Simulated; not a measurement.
# Re2O6, a composed functional: a self-consistent calculation at fixed positions

Program: an electronic-structure code (development build), plane waves with its own PAW datasets. The cell is disordered. It was generated, and needn't be a real material.

## Input

Lengths are in Å, energies in eV and positions fractional. Keys for the starting density, mixing and convergence are left out.

```yaml
crystal:
  lattice:
    - [5.198688, 0.474477, -0.605037]
    - [-0.644712, 4.370369, 0.28224]
    - [-0.139528, 0.112319, 4.156601]
  atoms:
    - { symbol: Re, position: [0.338091, 0.867532, 0.721595] }
    - { symbol: Re, position: [0.569132, 0.418375, 0.343088] }
    - { symbol: O, position: [0.84012, 0.857537, 0.556787] }
    - { symbol: O, position: [0.085209, 0.147915, 0.243847] }
    - { symbol: O, position: [0.92482, 0.482418, 0.970263] }
    - { symbol: O, position: [0.037899, 0.513276, 0.418256] }
    - { symbol: O, position: [0.227731, 0.341342, 0.88311] }
    - { symbol: O, position: [0.778169, 0.844352, 0.024687] }
kpoints:
  mp_grid: { grid: [4, 4, 5], shift: [0.0, 0.5, 0.5] }
magnetization:
  spin_polarized: false
scf:
  occupations: { method: fermi_dirac, width: 0.0114 }
  lower_state_search: "off"
hamiltonian:
  pseudopotentials: { kind: paw }
  xc: { exchange: r2scan, correlation: pbe }
basis:
  ecutwfc: 500
```

## Result

- Free energy: -25136.6593 eV per cell, -3142.0824 eV per atom (its zero depends on the PAW datasets)
- Energy extrapolated to zero smearing: -25136.6574 eV per cell
- Valence electrons: 66
- k-points at the start of the run: 40
- Spin: not polarised

Electrons near each atom are the smooth valence density's integral over a sphere (radii in Å: Re 1.40, O 0.95). The spheres may overlap, only waves up to 11 Å⁻¹ are summed, and the values aren't ionic charges.

| Atom | Electrons |
|---|---|
| Re 1 | 12.86 |
| Re 2 | 12.83 |
| O 3 | 5.31 |
| O 4 | 5.33 |
| O 5 | 5.31 |
| O 6 | 5.34 |
| O 7 | 5.42 |
| O 8 | 5.33 |

Long-wave Fourier components of the smooth valence density, as the integral over the cell of the density times exp(-iG·r), in electrons:

| h k l | d, Å | Re | Im |
|---|---|---|---|
| 1 0 0 | 5.193 | 2.13 | -2.12 |
| 0 1 0 | 4.401 | -5.89 | 2.47 |
| 0 0 1 | 4.100 | -3.02 | -0.58 |
| 1 0 -1 | 3.464 | -5.20 | 1.76 |
| 1 -1 0 | 3.442 | 4.14 | -2.68 |
| 1 1 0 | 3.279 | -5.15 | -3.92 |
| 0 1 1 | 3.140 | -10.1 | 7.18 |
| 1 0 1 | 3.018 | 12.9 | -2.30 |
| 0 1 -1 | 2.877 | 10.4 | -10.5 |
| 1 -1 -1 | 2.875 | 4.40 | 15.7 |
| 2 0 0 | 2.596 | 0.07 | 2.76 |
| 1 1 -1 | 2.591 | -10.1 | 3.55 |
| 1 1 1 | 2.531 | -5.93 | -7.20 |
| 1 -1 1 | 2.449 | -1.73 | -4.66 |

This state isn't known to be the ground state.
